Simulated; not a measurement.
# Ge4Nd2Cr4, PBE +U: a self-consistent calculation at fixed positions

Program: an electronic-structure code (development build), plane waves with its own PAW datasets. The cell is a known structure type with other elements put in, at an estimated volume. It was generated, and needn't be a real material.

## Input

Lengths are in Å, energies in eV and positions fractional. Keys for the starting density, mixing and convergence are left out.

```yaml
crystal:
  lattice:
    - [4.0846169, 4.0846169, 0.0]
    - [6.12692586, 2.04230896, -5.56361831]
    - [2.04230896, 6.12692586, -5.56361831]
  atoms:
    - { symbol: Ge, position: [0.2722, 0.1139, 0.1139] }
    - { symbol: Ge, position: [0.7722, 0.6139, 0.6139] }
    - { symbol: Ge, position: [0.2278, 0.3861, 0.3861] }
    - { symbol: Ge, position: [0.7278, 0.8861, 0.8861] }
    - { symbol: Nd, position: [0.0, 0.0, 0.0], spin: 3.0 }
    - { symbol: Nd, position: [0.5, 0.5, 0.5], spin: -3.0 }
    - { symbol: Cr, position: [0.25, 0.0, 0.5], spin: 3.0 }
    - { symbol: Cr, position: [0.75, 0.5, 0.0], spin: -3.0 }
    - { symbol: Cr, position: [0.25, 0.5, 0.0], spin: 3.0 }
    - { symbol: Cr, position: [0.75, 0.0, 0.5], spin: -3.0 }
kpoints:
  mp_grid: { grid: [5, 4, 4], shift: [0.5, 0.0, 0.0] }
magnetization:
  spin_polarized: true
scf:
  occupations: { method: cold, width: 0.0536 }
hamiltonian:
  pseudopotentials: { kind: paw }
  xc: pbe
  hubbard:
    projectors: all-electron-ortho-atomic
    sites: [{ species: Cr, l: d, u: 4.11, j: 0.96 }]
basis:
  ecutwfc: 420
```

## Result

- Free energy: -45349.0765 eV per cell, -4534.9077 eV per atom (its zero depends on the PAW datasets)
- Energy extrapolated to zero smearing: -45349.0770 eV per cell
- Valence electrons: 140
- k-points at the start of the run: 42 (the crystal's symmetry wasn't imposed)
- Spin: collinear
- Total spin moment of the cell: about 6.9 μB

Electrons near each atom are the smooth valence density's integral over a sphere (radii in Å: Ge 1.40, Nd 1.40, Cr 1.40). The spheres may overlap, only waves up to 11 Å⁻¹ are summed, and the values aren't ionic charges. The spin moments are the program's own, from other spheres that don't overlap.

| Atom | Electrons | Spin moment, μB |
|---|---|---|
| Ge 1 | 13.21 | 0.00 |
| Ge 2 | 13.21 | 0.00 |
| Ge 3 | 13.21 | -0.01 |
| Ge 4 | 13.21 | -0.01 |
| Nd 5 | 11.65 | 3.23 |
| Nd 6 | 11.65 | 3.23 |
| Cr 7 | 13.35 | -3.56 |
| Cr 8 | 13.35 | -3.56 |
| Cr 9 | 13.35 | 3.57 |
| Cr 10 | 13.35 | 3.57 |

Long-wave Fourier components of the smooth valence density, as its integral over the cell times exp(-iG·r), in electrons:

| h k l | d, Å | Re | Im |
|---|---|---|---|
| 0 1 1 | 5.564 | -20.4 | 0.01 |
| 1 1 2 | 3.834 | -16.1 | 0.01 |
| 1 2 1 | 3.834 | -16.1 | 0.00 |
| 1 0 1 | 3.834 | -16.1 | -0.01 |
| 1 1 0 | 3.834 | -16.1 | -0.03 |
| 0 1 -1 | 2.888 | 13.6 | -0.02 |
| 2 2 2 | 2.888 | 13.6 | -0.02 |
| 0 2 2 | 2.782 | 11.8 | 0.02 |
| 1 2 3 | 2.746 | 31.7 | 0.01 |
| 1 3 2 | 2.746 | 31.7 | 0.02 |
| 1 0 -1 | 2.746 | 31.7 | -0.04 |
| 1 -1 0 | 2.746 | 31.7 | -0.01 |
| 2 3 3 | 2.563 | 48.9 | 0.00 |
| 0 0 2 | 2.563 | 48.9 | 0.02 |

This state isn't known to be the ground state. An open f shell has many self-consistent states, and a run often ends in a higher one.
